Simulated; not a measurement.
# MgO3La, B3LYP: a self-consistent calculation at fixed positions

Program: an electronic-structure code (development build), plane waves with its own PAW datasets. The cell is a known structure type with other elements put in, then strained and with its atoms displaced. It was generated, and needn't be a real material.

## Input

Lengths are in Å, energies in eV and positions fractional. Keys for the starting density, mixing and convergence are left out.

```yaml
crystal:
  lattice:
    - [3.876544, 0.015806, 0.03264]
    - [0.015806, 3.934655, 0.014746]
    - [0.03264, 0.014746, 3.928691]
  atoms:
    - { symbol: Mg, position: [0.491911, 0.487356, 0.433855] }
    - { symbol: O, position: [0.475925, 0.460114, 0.016621] }
    - { symbol: O, position: [0.993647, 0.487763, 0.47436] }
    - { symbol: O, position: [0.594191, 0.00545, 0.418397] }
    - { symbol: La, position: [0.997691, 0.021195, 0.991478] }
kpoints:
  mp_grid: { grid: [3, 3, 3], shift: [0, 0, 0] }
magnetization:
  spin_polarized: false
scf:
  occupations: { method: fermi_dirac }
hamiltonian:
  pseudopotentials: { kind: paw }
  xc: b3lyp
basis:
  ecutwfc: 420
```

## Result

The hybrid ran on the mesh above. Its free energy and density were then corrected to a 5×5×5 mesh, by adding the change that a BLYP run showed between the two meshes.

- Free energy: -9904.9996 eV per cell, -1980.9999 eV per atom (its zero depends on the PAW datasets)
- Valence electrons: 39
- k-points at the start of the run: 14
- Spin: not polarised

Electrons near each atom are the smooth valence density's integral over a sphere (radii in Å: Mg 1.40, O 0.95, La 1.40). The spheres may overlap, only waves up to 11 Å⁻¹ are summed, and the values aren't ionic charges.

| Atom | Electrons |
|---|---|
| Mg 1 | 11.21 |
| O 2 | 5.77 |
| O 3 | 5.70 |
| O 4 | 5.70 |
| La 5 | 8.12 |

Long-wave Fourier components of the smooth valence density, as its integral over the cell times exp(-iG·r), in electrons:

| h k l | d, Å | Re | Im |
|---|---|---|---|
| 0 1 0 | 3.934 | -7.34 | -3.30 |
| 0 0 1 | 3.928 | -5.96 | -6.84 |
| 1 0 0 | 3.876 | -6.45 | 2.00 |
| 0 1 1 | 2.790 | 5.72 | 1.41 |
| 1 0 1 | 2.782 | 5.40 | 1.96 |
| 1 1 0 | 2.772 | 6.53 | 4.23 |
| 0 1 -1 | 2.770 | 6.46 | -2.57 |
| 1 -1 0 | 2.750 | 6.64 | 2.31 |
| 1 0 -1 | 2.736 | 3.31 | -7.00 |
| 1 1 1 | 2.284 | 7.36 | -1.77 |
| 1 -1 1 | 2.260 | 7.11 | -2.39 |
| 1 1 -1 | 2.247 | 4.24 | -0.24 |
| 1 -1 -1 | 2.246 | 5.24 | -0.92 |
| 0 2 0 | 1.967 | 15.6 | 2.30 |

This state isn't known to be the ground state.
